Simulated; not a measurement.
# Br2F6K2Te2, r2SCAN: a self-consistent calculation at fixed positions

Program: an electronic-structure code (development build), plane waves with its own PAW datasets. The cell is a known structure type with other elements put in, at an estimated volume. It was generated, and needn't be a real material.

## Input

Lengths are in Å, energies in eV and positions fractional. Keys for the starting density, mixing and convergence are left out.

```yaml
crystal:
  lattice:
    - [7.596152, 0.0, 0.0]
    - [-1.035074, 4.252487, 0.0]
    - [-2.991418, -2.371702, 7.887895]
  atoms:
    - { symbol: Br, position: [0.7687, 0.4343, 0.0704] }
    - { symbol: Br, position: [0.2313, 0.5657, 0.9296] }
    - { symbol: F, position: [0.435, 0.403, 0.32] }
    - { symbol: F, position: [0.565, 0.597, 0.68] }
    - { symbol: K, position: [0.6864, 0.0097, 0.3447] }
    - { symbol: K, position: [0.3136, 0.9903, 0.6553] }
    - { symbol: Te, position: [0.1626, 0.3091, 0.2099] }
    - { symbol: Te, position: [0.8374, 0.6909, 0.7901] }
    - { symbol: F, position: [0.125, 0.306, 0.415] }
    - { symbol: F, position: [0.875, 0.694, 0.585] }
    - { symbol: F, position: [0.236, 0.764, 0.301] }
    - { symbol: F, position: [0.764, 0.236, 0.699] }
kpoints:
  mp_grid: { grid: [3, 5, 3], shift: [0.5, 0.5, 0.0] }
magnetization:
  spin_polarized: false
scf:
  occupations: { method: fermi_dirac }
  lower_state_search: "off"
hamiltonian:
  pseudopotentials: { kind: paw }
  xc: r2scan
basis:
  ecutwfc: 500
```

## Result

- Free energy: -27521.9944 eV per cell, -2293.4995 eV per atom (its zero depends on the PAW datasets)
- Energy extrapolated to zero smearing: -27521.8622 eV per cell
- Valence electrons: 106
- k-points at the start of the run: 23
- Spin: not polarised

Electrons near each atom are the smooth valence density's integral over a sphere (radii in Å: Br 1.40, F 0.96, K 1.40, Te 1.40). The spheres may overlap, only waves up to 11 Å⁻¹ are summed, and the values aren't ionic charges.

| Atom | Electrons |
|---|---|
| Br 1 | 6.07 |
| Br 2 | 6.07 |
| F 3 | 6.80 |
| F 4 | 6.80 |
| K 5 | 7.80 |
| K 6 | 7.80 |
| Te 7 | 14.61 |
| Te 8 | 14.61 |
| F 9 | 6.77 |
| F 10 | 6.77 |
| F 11 | 6.80 |
| F 12 | 6.80 |

Long-wave Fourier components of the smooth valence density, as its integral over the cell times exp(-iG·r), in electrons:

| h k l | d, Å | Re | Im |
|---|---|---|---|
| 0 0 1 | 7.888 | -12.1 | 0.00 |
| 1 0 0 | 6.757 | 8.32 | 0.00 |
| 1 0 -1 | 6.612 | 33.2 | 0.00 |
| 1 0 1 | 4.340 | -22.4 | 0.00 |
| 1 0 -2 | 4.226 | -2.76 | 0.00 |
| 0 1 -1 | 4.136 | 14.6 | 0.00 |
| 1 -1 0 | 4.127 | 8.91 | 0.00 |
| 0 1 0 | 4.072 | -16.8 | 0.00 |
| 0 0 2 | 3.944 | -30.2 | 0.00 |
| 1 -1 1 | 3.728 | 20.7 | 0.00 |
| 2 0 -1 | 3.689 | 20.4 | 0.00 |
| 1 -1 -1 | 3.590 | -26.1 | 0.00 |
| 2 0 0 | 3.378 | -27.0 | 0.00 |
| 0 1 -2 | 3.357 | 4.38 | 0.00 |

This state isn't known to be the ground state.
